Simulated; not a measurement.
# Cs2Au2Te2, a composed functional: a self-consistent calculation at fixed positions

Program: an electronic-structure code (development build), plane waves with its own PAW datasets. The cell matches entry 1510107 of the Crystallography Open Database, at 1.018 times its volume per atom.

## Input

Lengths are in Å, energies in eV and positions fractional. Keys for the starting density, mixing and convergence are left out.

```yaml
crystal:
  lattice:
    - [6.247676, 0.0, 0.0]
    - [0.0, 5.358456, 0.0]
    - [0.0, 0.0, 7.214351]
  atoms:
    - { symbol: Cs, position: [0.25, 0.5, 0.7107] }
    - { symbol: Cs, position: [0.75, 0.5, 0.2893] }
    - { symbol: Au, position: [0.0, 0.0, 0.0] }
    - { symbol: Au, position: [0.5, 0.0, 0.0] }
    - { symbol: Te, position: [0.25, 0.0, 0.2907] }
    - { symbol: Te, position: [0.75, 0.0, 0.7093] }
kpoints:
  mp_grid: { grid: [3, 4, 3], shift: [0.5, 0.5, 0.0] }
magnetization:
  spin_polarized: false
scf:
  occupations: { method: fermi_dirac }
  lower_state_search: "off"
hamiltonian:
  pseudopotentials: { kind: paw }
  xc: { exchange: r2scan, correlation: pbesol }
basis:
  ecutwfc: 500
```

## Result

- Free energy: -51760.5999 eV per cell, -8626.7667 eV per atom (its zero depends on the PAW datasets)
- Energy extrapolated to zero smearing: -51760.5999 eV per cell
- Valence electrons: 88
- k-points at the start of the run: 8
- Spin: not polarised

Electrons near each atom are the smooth valence density's integral over a sphere (radii in Å: Cs 1.40, Au 1.40, Te 1.40). The spheres may overlap, only waves up to 11 Å⁻¹ are summed, and the values aren't ionic charges.

| Atom | Electrons |
|---|---|
| Cs 1 | 6.69 |
| Cs 2 | 6.69 |
| Au 3 | 17.89 |
| Au 4 | 17.89 |
| Te 5 | 14.20 |
| Te 6 | 14.20 |

Long-wave Fourier components of the smooth valence density, as its integral over the cell times exp(-iG·r), in electrons:

| h k l | d, Å | Re | Im |
|---|---|---|---|
| 0 0 1 | 7.214 | 23.9 | 0.00 |
| 0 1 0 | 5.359 | 46.9 | 0.00 |
| 1 0 1 | 4.723 | -13.9 | 0.00 |
| 1 0 -1 | 4.723 | 13.9 | 0.00 |
| 0 1 1 | 4.302 | 26.1 | 0.00 |
| 0 1 -1 | 4.302 | 26.1 | 0.00 |
| 0 0 2 | 3.607 | 0.71 | 0.00 |
| 1 1 1 | 3.543 | -28.3 | 0.00 |
| 1 1 -1 | 3.543 | 28.3 | 0.00 |
| 1 -1 1 | 3.543 | -28.3 | 0.00 |
| 1 -1 -1 | 3.543 | 28.3 | 0.00 |
| 1 0 2 | 3.124 | 6.63 | 0.00 |
| 1 0 -2 | 3.124 | -6.63 | 0.00 |
| 2 0 0 | 3.124 | -1.65 | 0.00 |

This state isn't known to be the ground state.
